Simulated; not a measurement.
# Re2Ca2Sb2, r2SCAN: a self-consistent calculation at fixed positions

Program: an electronic-structure code (development build), plane waves with its own PAW datasets. The cell is a known structure type with other elements put in, at an estimated volume. It was generated, and needn't be a real material.

## Input

Lengths are in Å, energies in eV and positions fractional. Keys for the starting density, mixing and convergence are left out.

```yaml
crystal:
  lattice:
    - [2.273657, 3.938087, 0.0]
    - [-2.273657, 3.938087, 0.0]
    - [0.0, 0.0, 7.689759]
  atoms:
    - { symbol: Re, position: [0.3333, 0.3334, 0.25] }
    - { symbol: Re, position: [0.6666, 0.6667, 0.75] }
    - { symbol: Ca, position: [0.0, 0.0, 0.0] }
    - { symbol: Ca, position: [0.0, 0.0, 0.5] }
    - { symbol: Sb, position: [0.3333, 0.3334, 0.75] }
    - { symbol: Sb, position: [0.6666, 0.6667, 0.25] }
kpoints:
  mp_grid: { grid: [5, 5, 3], shift: [0.0, 0.0, 0.5] }
magnetization:
  spin_polarized: false
scf:
  occupations: { method: fermi_dirac, width: 0.0308 }
  lower_state_search: "off"
hamiltonian:
  pseudopotentials: { kind: paw }
  xc: r2scan
basis:
  ecutwfc: 500
```

## Result

- Free energy: -38401.1079 eV per cell, -6400.1847 eV per atom (its zero depends on the PAW datasets)
- Energy extrapolated to zero smearing: -38401.0933 eV per cell
- Valence electrons: 80
- k-points at the start of the run: 18
- Spin: not polarised

Electrons near each atom are the smooth valence density's integral over a sphere (radii in Å: Re 1.40, Ca 1.40, Sb 1.40). The spheres may overlap, only waves up to 11 Å⁻¹ are summed, and the values aren't ionic charges.

| Atom | Electrons |
|---|---|
| Re 1 | 13.69 |
| Re 2 | 13.69 |
| Ca 3 | 8.51 |
| Ca 4 | 8.51 |
| Sb 5 | 13.36 |
| Sb 6 | 13.36 |

Long-wave Fourier components of the smooth valence density, as its integral over the cell times exp(-iG·r), in electrons:

| h k l | d, Å | Re | Im |
|---|---|---|---|
| 0 1 0 | 3.938 | -7.64 | 0.01 |
| 1 0 0 | 3.938 | -7.64 | -0.01 |
| 1 1 0 | 3.938 | -7.62 | 0.00 |
| 0 0 2 | 3.845 | -28.3 | 0.00 |
| 0 1 1 | 3.505 | 0.61 | 0.00 |
| 0 1 -1 | 3.505 | -0.61 | 0.00 |
| 1 0 1 | 3.505 | 0.61 | 0.00 |
| 1 0 -1 | 3.505 | -0.61 | 0.00 |
| 1 1 1 | 3.505 | -0.61 | 0.00 |
| 1 1 -1 | 3.505 | 0.61 | 0.00 |
| 0 1 2 | 2.751 | 26.1 | 0.00 |
| 0 1 -2 | 2.751 | 26.1 | 0.00 |
| 1 0 2 | 2.751 | 26.1 | 0.00 |
| 1 0 -2 | 2.751 | 26.1 | 0.00 |

This state isn't known to be the ground state.
